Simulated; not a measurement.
# FeBeF5, r2SCAN +U: a self-consistent calculation at fixed positions

Program: an electronic-structure code (development build), plane waves with its own PAW datasets. The cell is a known structure type with other elements put in, then strained and with its atoms displaced. It was generated, and needn't be a real material.

## Input

Lengths are in Å, energies in eV and positions fractional. Keys for the starting density, mixing and convergence are left out.

```yaml
crystal:
  lattice:
    - [0.017108, 0.005526, 3.434453]
    - [3.673447, -2.959237, 1.730272]
    - [3.774579, 3.100845, -1.694545]
  atoms:
    - { symbol: Fe, position: [0.96863, 0.029804, 0.977403] }
    - { symbol: Be, position: [0.03315, 0.508134, 0.517027] }
    - { symbol: F, position: [0.050859, 0.743691, 0.763788] }
    - { symbol: F, position: [0.035169, 0.260518, 0.242595] }
    - { symbol: F, position: [0.599893, 0.450501, 0.532076] }
    - { symbol: F, position: [0.669068, 0.769029, 0.186605] }
    - { symbol: F, position: [0.293187, 0.186505, 0.785205] }
kpoints:
  mp_grid: { grid: [6, 4, 4], shift: [0.5, 0.0, 0.0] }
magnetization:
  spin_polarized: true
scf:
  occupations: { method: fermi_dirac }
hamiltonian:
  pseudopotentials: { kind: paw }
  xc: r2scan
  hubbard:
    projectors: all-electron-ortho-atomic
    sites:
      - { species: Fe, l: d, u_eff: 3.21 }
      - { species: F, l: p, u_eff: 0.0 }
    v: [{ species: [Fe, F], l: [d, p], v: 1.43, r_cut: 2.236 }]
basis:
  ecutwfc: 500
```

## Result

- Free energy: -8631.8214 eV per cell, -1233.1173 eV per atom (its zero depends on the PAW datasets)
- Energy extrapolated to zero smearing: -8631.8214 eV per cell
- Valence electrons: 53
- k-points at the start of the run: 48
- Spin: collinear
- Total spin moment of the cell: about 5.0 μB

Electrons near each atom are the smooth valence density's integral over a sphere (radii in Å: Fe 1.40, Be 1.31, F 0.96). The spheres may overlap, only waves up to 11 Å⁻¹ are summed, and the values aren't ionic charges. The spin moments are the program's own, from other spheres that don't overlap.

| Atom | Electrons | Spin moment, μB |
|---|---|---|
| Fe 1 | 15.44 | 3.96 |
| Be 2 | 3.13 | 0.00 |
| F 3 | 6.77 | 0.13 |
| F 4 | 6.73 | 0.18 |
| F 5 | 6.81 | 0.02 |
| F 6 | 6.74 | 0.10 |
| F 7 | 6.79 | 0.14 |

Long-wave Fourier components of the smooth valence density, as its integral over the cell times exp(-iG·r), in electrons:

| h k l | d, Å | Re | Im |
|---|---|---|---|
| 0 0 1 | 4.792 | 10.6 | 3.56 |
| 0 1 0 | 4.614 | 8.44 | -3.85 |
| 0 1 1 | 3.722 | 18.3 | 3.12 |
| 1 1 0 | 3.130 | 5.43 | -4.43 |
| 1 0 -1 | 3.107 | 4.99 | -2.12 |
| 0 1 -1 | 3.031 | 17.4 | -1.23 |
| 1 0 0 | 2.992 | 13.0 | 1.97 |
| 1 1 -1 | 2.984 | 14.4 | -4.04 |
| 0 0 2 | 2.396 | -3.18 | -0.20 |
| 1 1 1 | 2.364 | -7.26 | 5.18 |
| 1 0 -2 | 2.340 | -6.11 | 2.49 |
| 0 1 2 | 2.328 | 6.94 | 2.45 |
| 1 2 0 | 2.316 | -5.16 | 0.56 |
| 0 2 0 | 2.307 | -4.16 | -2.75 |

This state isn't known to be the ground state.
